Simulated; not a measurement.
# PLiS4Zn, PBE: a self-consistent calculation at fixed positions

Program: an electronic-structure code (development build), plane waves with its own PAW datasets. The cell is strained, with displaced atoms. It was generated, and needn't be a real material.

## Input

Lengths are in Å, energies in eV and positions fractional. Keys for the starting density, mixing and convergence are left out.

```yaml
crystal:
  lattice:
    - [0.094101, 5.688327, 0.199193]
    - [5.751805, 0.094101, 0.062792]
    - [2.874179, 2.736491, -4.303379]
  atoms:
    - { symbol: P, position: [0.766691, 0.266921, 0.50906] }
    - { symbol: Li, position: [0.465818, 0.470851, 0.095092] }
    - { symbol: S, position: [0.426186, 0.886743, 0.708105] }
    - { symbol: S, position: [0.053978, 0.111913, 0.316249] }
    - { symbol: S, position: [0.873162, 0.327113, 0.696962] }
    - { symbol: S, position: [0.659007, 0.621422, 0.231298] }
    - { symbol: Zn, position: [0.011439, 0.030151, 0.009739] }
kpoints:
  mp_grid: { grid: [4, 4, 4], shift: [0.5, 0.0, 0.0] }
magnetization:
  spin_polarized: false
scf:
  occupations: { method: fermi_dirac }
hamiltonian:
  pseudopotentials: { kind: paw }
  xc: pbe
basis:
  ecutwfc: 420
```

## Result

- Free energy: -7887.9263 eV per cell, -1126.8466 eV per atom (its zero depends on the PAW datasets)
- Energy extrapolated to zero smearing: -7887.9263 eV per cell
- Valence electrons: 44
- k-points at the start of the run: 32
- Spin: not polarised

Electrons near each atom are the smooth valence density's integral over a sphere (radii in Å: P 1.39, Li 1.40, S 1.32, Zn 1.40). The spheres may overlap, only waves up to 11 Å⁻¹ are summed, and the values aren't ionic charges.

| Atom | Electrons |
|---|---|
| P 1 | 6.09 |
| Li 2 | 3.09 |
| S 3 | 5.19 |
| S 4 | 5.63 |
| S 5 | 6.09 |
| S 6 | 5.41 |
| Zn 7 | 11.42 |

Long-wave Fourier components of the smooth valence density, as the integral over the cell of the density times exp(-iG·r), in electrons:

| h k l | d, Å | Re | Im |
|---|---|---|---|
| 1 0 0 | 4.936 | 9.09 | 5.44 |
| 0 1 0 | 4.866 | 8.84 | -6.22 |
| 0 1 1 | 4.777 | 7.49 | 5.02 |
| 1 0 1 | 4.634 | 6.71 | -5.33 |
| 0 0 1 | 4.426 | 5.08 | -1.68 |
| 1 1 1 | 4.105 | 7.80 | -1.07 |
| 1 -1 0 | 3.976 | 8.95 | 3.62 |
| 1 1 0 | 3.111 | 12.4 | -12.4 |
| 1 -1 -1 | 3.010 | 13.3 | 11.5 |
| 1 1 2 | 2.917 | 8.57 | 3.69 |
| 1 -1 1 | 2.908 | 11.2 | -10.6 |
| 0 2 1 | 2.874 | 2.02 | -6.42 |
| 2 0 1 | 2.838 | 2.33 | -2.84 |
| 1 0 -1 | 2.695 | 5.17 | -1.35 |

This state isn't known to be the ground state.
